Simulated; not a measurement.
# Cs4P6, r2SCAN: a self-consistent calculation at fixed positions

Program: an electronic-structure code (development build), plane waves with its own PAW datasets. The cell is disordered. It was generated, and needn't be a real material.

## Input

Lengths are in Å, energies in eV and positions fractional. Keys for the starting density, mixing and convergence are left out.

```yaml
crystal:
  lattice:
    - [7.261245, -0.724042, 0.663409]
    - [-0.260125, 7.635939, -0.838138]
    - [0.516549, 1.546836, 6.654865]
  atoms:
    - { symbol: Cs, position: [0.856303, 0.255185, 0.319255] }
    - { symbol: Cs, position: [0.706029, 0.754486, 0.765074] }
    - { symbol: Cs, position: [0.473991, 0.205161, 0.918655] }
    - { symbol: Cs, position: [0.378426, 0.494044, 0.397949] }
    - { symbol: P, position: [0.426872, 0.030125, 0.497035] }
    - { symbol: P, position: [0.149686, 0.842763, 0.406505] }
    - { symbol: P, position: [0.136315, 0.45693, 0.895885] }
    - { symbol: P, position: [0.054262, 0.139696, 0.771182] }
    - { symbol: P, position: [0.02926, 0.933849, 0.090413] }
    - { symbol: P, position: [0.616882, 0.890049, 0.210486] }
kpoints:
  mp_grid: { grid: [3, 3, 3], shift: [0.5, 0.5, 0.0] }
magnetization:
  spin_polarized: false
scf:
  occupations: { method: cold, width: 0.0607 }
  lower_state_search: "off"
hamiltonian:
  pseudopotentials: { kind: paw }
  xc: r2scan
basis:
  ecutwfc: 500
```

## Result

- Free energy: -27296.9718 eV per cell, -2729.6972 eV per atom (its zero depends on the PAW datasets)
- Energy extrapolated to zero smearing: -27296.9741 eV per cell
- Valence electrons: 66
- k-points at the start of the run: 14
- Spin: not polarised

Electrons near each atom are the smooth valence density's integral over a sphere (radii in Å: Cs 1.40, P 1.39). The spheres may overlap, only waves up to 11 Å⁻¹ are summed, and the values aren't ionic charges.

| Atom | Electrons |
|---|---|
| Cs 1 | 6.71 |
| Cs 2 | 6.69 |
| Cs 3 | 6.71 |
| Cs 4 | 6.70 |
| P 5 | 4.15 |
| P 6 | 4.06 |
| P 7 | 4.04 |
| P 8 | 4.07 |
| P 9 | 4.09 |
| P 10 | 4.11 |

Long-wave Fourier components of the smooth valence density, as its integral over the cell times exp(-iG·r), in electrons:

| h k l | d, Å | Re | Im |
|---|---|---|---|
| 0 1 0 | 7.535 | 7.20 | -4.43 |
| 1 0 0 | 7.161 | -3.22 | -1.60 |
| 0 0 1 | 6.719 | -0.88 | -2.08 |
| 1 -1 0 | 5.665 | 4.57 | 5.04 |
| 0 1 1 | 5.400 | 1.40 | -3.82 |
| 1 0 1 | 5.343 | 2.76 | 2.02 |
| 1 1 0 | 4.819 | -1.67 | 3.23 |
| 0 1 -1 | 4.702 | 2.45 | -1.92 |
| 1 0 -1 | 4.551 | 2.57 | 3.11 |
| 1 -1 1 | 4.379 | 6.08 | 5.26 |
| 1 1 1 | 4.339 | -6.07 | -7.68 |
| 1 -1 -1 | 4.285 | 0.24 | -9.44 |
| 0 2 0 | 3.768 | -2.84 | 3.08 |
| 1 1 -1 | 3.596 | -5.72 | 13.5 |

This state isn't known to be the ground state.
